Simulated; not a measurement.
# Cs2AgAuCl6, a composed functional: a self-consistent calculation at fixed positions

Program: an electronic-structure code (development build), plane waves with its own PAW datasets. The cell is strained, with displaced atoms. It was generated, and needn't be a real material.

## Input

Lengths are in Å, energies in eV and positions fractional. Keys for the starting density, mixing and convergence are left out.

```yaml
crystal:
  lattice:
    - [-0.028111, 5.17924, 5.191286]
    - [5.209915, -0.064524, 5.227699]
    - [5.187455, 5.193192, -0.042064]
  atoms:
    - { symbol: Cs, position: [0.246236, 0.250802, 0.248347] }
    - { symbol: Cs, position: [0.748808, 0.758239, 0.746258] }
    - { symbol: Ag, position: [0.505795, 0.49926, 0.498801] }
    - { symbol: Au, position: [0.006238, 0.999091, 0.005205] }
    - { symbol: Cl, position: [0.766202, 0.248471, 0.230743] }
    - { symbol: Cl, position: [0.254768, 0.751397, 0.240743] }
    - { symbol: Cl, position: [0.239386, 0.769112, 0.752039] }
    - { symbol: Cl, position: [0.760738, 0.250147, 0.758539] }
    - { symbol: Cl, position: [0.228666, 0.249151, 0.760637] }
    - { symbol: Cl, position: [0.75522, 0.76171, 0.248246] }
kpoints:
  mp_grid: { grid: [2, 2, 2], shift: [0, 0, 0] }
magnetization:
  spin_polarized: false
scf:
  occupations: { method: fermi_dirac }
hamiltonian:
  pseudopotentials: { kind: paw }
  xc: { exchange: pbe, correlation: pbe, exx: { coeff: 0.228 } }
basis:
  ecutwfc: 420
```

## Result

The hybrid ran on the mesh above. Its free energy and density were then corrected to a 3×3×3 mesh, by adding the change that a PBE run showed between the two meshes.

- Free energy: -38582.8686 eV per cell, -3858.2869 eV per atom (its zero depends on the PAW datasets)
- Valence electrons: 98
- k-points at the start of the run: 8
- Spin: not polarised

Electrons near each atom are the smooth valence density's integral over a sphere (radii in Å: Cs 1.40, Ag 1.40, Au 1.40, Cl 1.28). The spheres may overlap, only waves up to 11 Å⁻¹ are summed, and the values aren't ionic charges.

| Atom | Electrons |
|---|---|
| Cs 1 | 6.68 |
| Cs 2 | 6.68 |
| Ag 3 | 17.84 |
| Au 4 | 17.70 |
| Cl 5 | 6.19 |
| Cl 6 | 6.22 |
| Cl 7 | 6.18 |
| Cl 8 | 6.21 |
| Cl 9 | 6.20 |
| Cl 10 | 6.19 |

Long-wave Fourier components of the smooth valence density, as the integral over the cell of the density times exp(-iG·r), in electrons:

| h k l | d, Å | Re | Im |
|---|---|---|---|
| 0 1 0 | 6.076 | 1.24 | -0.05 |
| 0 0 1 | 6.041 | 1.48 | -0.62 |
| 1 0 0 | 6.019 | 1.96 | 0.00 |
| 1 1 1 | 5.976 | 1.68 | -0.72 |
| 1 1 0 | 5.230 | 31.4 | -2.51 |
| 1 0 1 | 5.218 | 31.2 | -0.81 |
| 0 1 1 | 5.213 | 31.5 | -0.81 |
| 0 1 -1 | 3.722 | 27.2 | -0.76 |
| 1 -1 0 | 3.706 | 27.2 | -0.01 |
| 1 0 -1 | 3.694 | 27.4 | -1.25 |
| 1 2 1 | 3.690 | 27.3 | -0.74 |
| 1 1 2 | 3.670 | 27.1 | -1.62 |
| 2 1 1 | 3.666 | 27.1 | -1.89 |
| 1 -1 1 | 3.168 | -1.12 | -0.43 |

This state isn't known to be the ground state.
